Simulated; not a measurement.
# Cr3Si6, r2SCAN: a self-consistent calculation at fixed positions

Program: an electronic-structure code (development build), plane waves with its own PAW datasets. The cell matches entry 1563781 of the Crystallography Open Database, at 0.987 times its volume per atom.

## Input

Lengths are in Å, energies in eV and positions fractional. Keys for the starting density, mixing and convergence are left out.

```yaml
crystal:
  lattice:
    - [4.41024412, 0.0, 0.0]
    - [-2.20512206, 3.81938354, 0.0]
    - [0.0, 0.0, 6.3394832]
  atoms:
    - { symbol: Cr, position: [0.5, 0.5, 0.16667] }
    - { symbol: Cr, position: [0.0, 0.5, 0.83333] }
    - { symbol: Cr, position: [0.5, 0.0, 0.5] }
    - { symbol: Si, position: [0.16559, 0.33118, 0.5] }
    - { symbol: Si, position: [0.83441, 0.16559, 0.16667] }
    - { symbol: Si, position: [0.66882, 0.83441, 0.83333] }
    - { symbol: Si, position: [0.83441, 0.66882, 0.5] }
    - { symbol: Si, position: [0.16559, 0.83441, 0.16667] }
    - { symbol: Si, position: [0.33118, 0.16559, 0.83333] }
kpoints:
  mp_grid: { grid: [5, 5, 3], shift: [0.0, 0.0, 0.0] }
magnetization:
  spin_polarized: false
scf:
  occupations: { method: fermi_dirac }
  lower_state_search: "off"
hamiltonian:
  pseudopotentials: { kind: paw }
  xc: r2scan
basis:
  ecutwfc: 500
```

## Result

- Free energy: -13984.7205 eV per cell, -1553.8578 eV per atom (its zero depends on the PAW datasets)
- Energy extrapolated to zero smearing: -13984.7149 eV per cell
- Valence electrons: 66
- k-points at the start of the run: 10
- Spin: not polarised

Electrons near each atom are the smooth valence density's integral over a sphere (radii in Å: Cr 1.40, Si 1.40). The spheres may overlap, only waves up to 11 Å⁻¹ are summed, and the values aren't ionic charges.

| Atom | Electrons |
|---|---|
| Cr 1 | 14.02 |
| Cr 2 | 14.02 |
| Cr 3 | 14.02 |
| Si 4 | 3.93 |
| Si 5 | 3.93 |
| Si 6 | 3.93 |
| Si 7 | 3.93 |
| Si 8 | 3.93 |
| Si 9 | 3.93 |

Long-wave Fourier components of the smooth valence density, as the integral over the cell of the density times exp(-iG·r), in electrons:

| h k l | d, Å | Re | Im |
|---|---|---|---|
| 0 1 0 | 3.819 | -8.89 | 0.00 |
| 1 0 0 | 3.819 | -8.89 | 0.00 |
| 1 -1 0 | 3.819 | -8.89 | 0.00 |
| 0 1 1 | 3.272 | -17.3 | 0.00 |
| 0 1 -1 | 3.272 | -17.3 | 0.00 |
| 1 0 1 | 3.272 | 8.67 | 15.0 |
| 1 0 -1 | 3.272 | 8.67 | -15.0 |
| 1 -1 1 | 3.272 | 8.67 | -15.0 |
| 1 -1 -1 | 3.272 | 8.67 | 15.0 |
| 0 1 2 | 2.439 | 15.2 | 0.00 |
| 0 1 -2 | 2.439 | 15.2 | 0.00 |
| 1 0 2 | 2.439 | -7.59 | 13.1 |
| 1 0 -2 | 2.439 | -7.59 | -13.1 |
| 1 -1 2 | 2.439 | -7.59 | -13.1 |

This state isn't known to be the ground state. Spin polarisation was switched off, and a magnetic state may lie much lower.
